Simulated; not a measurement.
# Te4Au2Cl2, a composed functional: a self-consistent calculation at fixed positions

Program: an electronic-structure code (development build), plane waves with its own PAW datasets. The cell is strained, with displaced atoms. It was generated, and needn't be a real material.

## Input

Lengths are in Å, energies in eV and positions fractional. Keys for the starting density, mixing and convergence are left out.

```yaml
crystal:
  lattice:
    - [4.061168, 0.013243, 0.010991]
    - [2.011037, -6.003775, 0.023103]
    - [-0.023986, 0.026033, -8.852781]
  atoms:
    - { symbol: Te, position: [0.650116, 0.792514, 0.935683] }
    - { symbol: Te, position: [0.298703, 0.279744, 0.487748] }
    - { symbol: Te, position: [0.378792, 0.218264, 0.063478] }
    - { symbol: Te, position: [0.611367, 0.743277, 0.580976] }
    - { symbol: Au, position: [0.137202, 0.835246, 0.760416] }
    - { symbol: Au, position: [0.895994, 0.16639, 0.266348] }
    - { symbol: Cl, position: [0.957164, 0.263263, 0.759906] }
    - { symbol: Cl, position: [0.086229, 0.646514, 0.246865] }
kpoints:
  mp_grid: { grid: [3, 2, 1], shift: [0, 0, 0] }
magnetization:
  spin_polarized: false
scf:
  occupations: { method: fermi_dirac }
hamiltonian:
  pseudopotentials: { kind: paw }
  xc:
    exchange: pbe
    correlation: pbe
    exx: { coeff: 0.169, omega: 0.273 }
basis:
  ecutwfc: 420
```

## Result

The hybrid ran on the mesh above. Its free energy and density were then corrected to a 5×3×2 mesh, by adding the change that a PBE run showed between the two meshes.

- Free energy: -56394.1614 eV per cell, -7049.2702 eV per atom (its zero depends on the PAW datasets)
- Valence electrons: 116
- k-points at the start of the run: 4
- Spin: not polarised

Electrons near each atom are the smooth valence density's integral over a sphere (radii in Å: Te 1.40, Au 1.40, Cl 1.28). The spheres may overlap, only waves up to 11 Å⁻¹ are summed, and the values aren't ionic charges.

| Atom | Electrons |
|---|---|
| Te 1 | 14.15 |
| Te 2 | 13.84 |
| Te 3 | 14.00 |
| Te 4 | 14.09 |
| Au 5 | 18.16 |
| Au 6 | 17.78 |
| Cl 7 | 6.21 |
| Cl 8 | 6.14 |

Long-wave Fourier components of the smooth valence density, as its integral over the cell times exp(-iG·r), in electrons:

| h k l | d, Å | Re | Im |
|---|---|---|---|
| 0 0 1 | 8.853 | -0.57 | 6.10 |
| 0 1 0 | 6.010 | 15.9 | -1.22 |
| 0 1 -1 | 4.986 | 41.8 | -0.14 |
| 0 1 1 | 4.959 | -26.1 | 6.41 |
| 0 0 2 | 4.426 | -4.81 | -2.88 |
| 1 0 0 | 3.855 | 1.95 | -5.32 |
| 1 1 0 | 3.840 | -9.20 | -4.00 |
| 0 1 -2 | 3.574 | -6.35 | -7.11 |
| 0 1 2 | 3.554 | -11.7 | -1.30 |
| 1 0 -1 | 3.539 | -7.23 | 8.35 |
| 1 1 -1 | 3.532 | -11.8 | 5.84 |
| 1 0 1 | 3.530 | 1.77 | -0.89 |
| 1 1 1 | 3.514 | 6.69 | 4.06 |
| 0 2 0 | 3.005 | -50.5 | 0.95 |

This state isn't known to be the ground state.
